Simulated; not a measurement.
# Pb2NiTeO6, PBE: a self-consistent calculation at fixed positions

Program: an electronic-structure code (development build), plane waves with its own PAW datasets. The cell is a known structure type with other elements put in, then strained and with its atoms displaced. It was generated, and needn't be a real material.

## Input

Lengths are in Å, energies in eV and positions fractional. Keys for the starting density, mixing and convergence are left out.

```yaml
crystal:
  lattice:
    - [-2.934186, 2.82032, 4.235956]
    - [2.81538, -2.889891, 4.201132]
    - [2.892553, 2.848258, -4.285165]
  atoms:
    - { symbol: Pb, position: [0.252505, 0.743537, 0.50179] }
    - { symbol: Pb, position: [0.753057, 0.251999, 0.498391] }
    - { symbol: Ni, position: [0.995183, 0.992426, 0.990992] }
    - { symbol: Te, position: [0.508553, 0.48846, 0.999128] }
    - { symbol: O, position: [0.267256, 0.27683, 0.521287] }
    - { symbol: O, position: [0.26363, 0.737506, 0.010417] }
    - { symbol: O, position: [0.73423, 0.731194, 0.458559] }
    - { symbol: O, position: [0.729789, 0.246548, 0.992797] }
    - { symbol: O, position: [0.25186, 0.260507, 0.00409] }
    - { symbol: O, position: [0.74983, 0.759993, 0.01609] }
kpoints:
  mp_grid: { grid: [4, 4, 5], shift: [0.0, 0.5, 0.5] }
magnetization:
  spin_polarized: false
scf:
  occupations: { method: fermi_dirac }
  lower_state_search: "off"
hamiltonian:
  pseudopotentials: { kind: paw }
  xc: pbe
basis:
  ecutwfc: 420
```

## Result

- Free energy: -40030.4670 eV per cell, -4003.0467 eV per atom (its zero depends on the PAW datasets)
- Energy extrapolated to zero smearing: -40030.4003 eV per cell
- Valence electrons: 98
- k-points at the start of the run: 40
- Spin: not polarised

Electrons near each atom are the smooth valence density's integral over a sphere (radii in Å: Pb 1.40, Ni 1.38, Te 1.40, O 0.95). The spheres may overlap, only waves up to 11 Å⁻¹ are summed, and the values aren't ionic charges.

| Atom | Electrons |
|---|---|
| Pb 1 | 11.71 |
| Pb 2 | 11.71 |
| Ni 3 | 17.32 |
| Te 4 | 15.18 |
| O 5 | 5.68 |
| O 6 | 5.63 |
| O 7 | 5.75 |
| O 8 | 5.72 |
| O 9 | 5.60 |
| O 10 | 5.59 |

Long-wave Fourier components of the smooth valence density, as its integral over the cell times exp(-iG·r), in electrons:

| h k l | d, Å | Re | Im |
|---|---|---|---|
| 1 0 -1 | 4.791 | 1.20 | 0.31 |
| 0 1 -1 | 4.742 | 2.39 | -0.91 |
| 1 0 0 | 4.667 | 1.25 | 1.07 |
| 0 1 0 | 4.663 | 1.15 | -0.08 |
| 1 1 -1 | 4.217 | 17.7 | 0.47 |
| 1 -1 0 | 4.051 | 17.7 | 0.04 |
| 0 0 1 | 3.991 | 17.8 | -0.48 |
| 1 1 -2 | 2.947 | 28.2 | 1.25 |
| 2 0 -1 | 2.934 | 28.0 | -3.02 |
| 0 2 -1 | 2.909 | 27.6 | 0.77 |
| 1 -1 -1 | 2.853 | 27.3 | -0.96 |
| 1 1 0 | 2.853 | 27.5 | 2.62 |
| 1 -1 1 | 2.834 | 27.3 | -1.40 |
| 2 1 -2 | 2.551 | 4.90 | 0.34 |

This state isn't known to be the ground state.
